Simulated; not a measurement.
# In2Li2O4, PBE: a self-consistent calculation at fixed positions

Program: an electronic-structure code (development build), plane waves with its own PAW datasets. The cell is strained, with displaced atoms. It was generated, and needn't be a real material.

## Input

Lengths are in Å, energies in eV and positions fractional. Keys for the starting density, mixing and convergence are left out.

```yaml
crystal:
  lattice:
    - [-0.076292, 4.310985, -0.091249]
    - [4.263801, -0.076292, -0.024656]
    - [2.120077, 2.214765, -4.599691]
  atoms:
    - { symbol: In, position: [0.962737, 0.040828, 0.991733] }
    - { symbol: In, position: [0.674631, 0.141569, 0.576295] }
    - { symbol: Li, position: [0.471146, 0.456302, 0.044855] }
    - { symbol: Li, position: [0.250451, 0.709851, 0.517777] }
    - { symbol: O, position: [0.204203, 0.242128, 0.478136] }
    - { symbol: O, position: [0.976945, 0.420308, 0.002545] }
    - { symbol: O, position: [0.515148, 0.946958, 0.956886] }
    - { symbol: O, position: [0.814593, 0.772249, 0.464185] }
kpoints:
  mp_grid: { grid: [5, 5, 4], shift: [0.0, 0.5, 0.5] }
magnetization:
  spin_polarized: false
scf:
  occupations: { method: gaussian, width: 0.1117 }
  lower_state_search: "off"
hamiltonian:
  pseudopotentials: { kind: paw }
  xc: pbe
basis:
  ecutwfc: 420
```

## Result

- Free energy: -13872.2446 eV per cell, -1734.0306 eV per atom (its zero depends on the PAW datasets)
- Energy extrapolated to zero smearing: -13872.2446 eV per cell
- Valence electrons: 56
- k-points at the start of the run: 50
- Spin: not polarised

Electrons near each atom are the smooth valence density's integral over a sphere (radii in Å: In 1.40, Li 1.40, O 0.95). The spheres may overlap, only waves up to 11 Å⁻¹ are summed, and the values aren't ionic charges.

| Atom | Electrons |
|---|---|
| In 1 | 12.64 |
| In 2 | 12.49 |
| Li 3 | 3.43 |
| Li 4 | 3.19 |
| O 5 | 5.68 |
| O 6 | 5.93 |
| O 7 | 5.91 |
| O 8 | 5.72 |

Long-wave Fourier components of the smooth valence density, as the integral over the cell of the density times exp(-iG·r), in electrons:

| h k l | d, Å | Re | Im |
|---|---|---|---|
| 0 0 1 | 4.538 | 0.96 | 4.03 |
| 1 0 1 | 3.957 | 3.75 | -4.79 |
| 0 1 1 | 3.877 | 4.31 | 5.37 |
| 0 1 0 | 3.839 | 13.0 | -8.56 |
| 1 0 0 | 3.827 | 6.03 | 8.52 |
| 1 -1 0 | 3.085 | -0.29 | 8.90 |
| 1 1 1 | 2.976 | 2.32 | -8.70 |
| 1 -1 1 | 2.577 | -1.78 | -1.20 |
| 1 1 2 | 2.534 | 2.74 | -5.42 |
| 1 0 2 | 2.527 | 9.31 | 6.13 |
| 1 -1 -1 | 2.526 | 1.05 | 9.96 |
| 0 1 2 | 2.482 | 1.84 | -3.51 |
| 0 1 -1 | 2.452 | -1.18 | -3.35 |
| 1 1 0 | 2.446 | -1.95 | 4.19 |

This state isn't known to be the ground state.
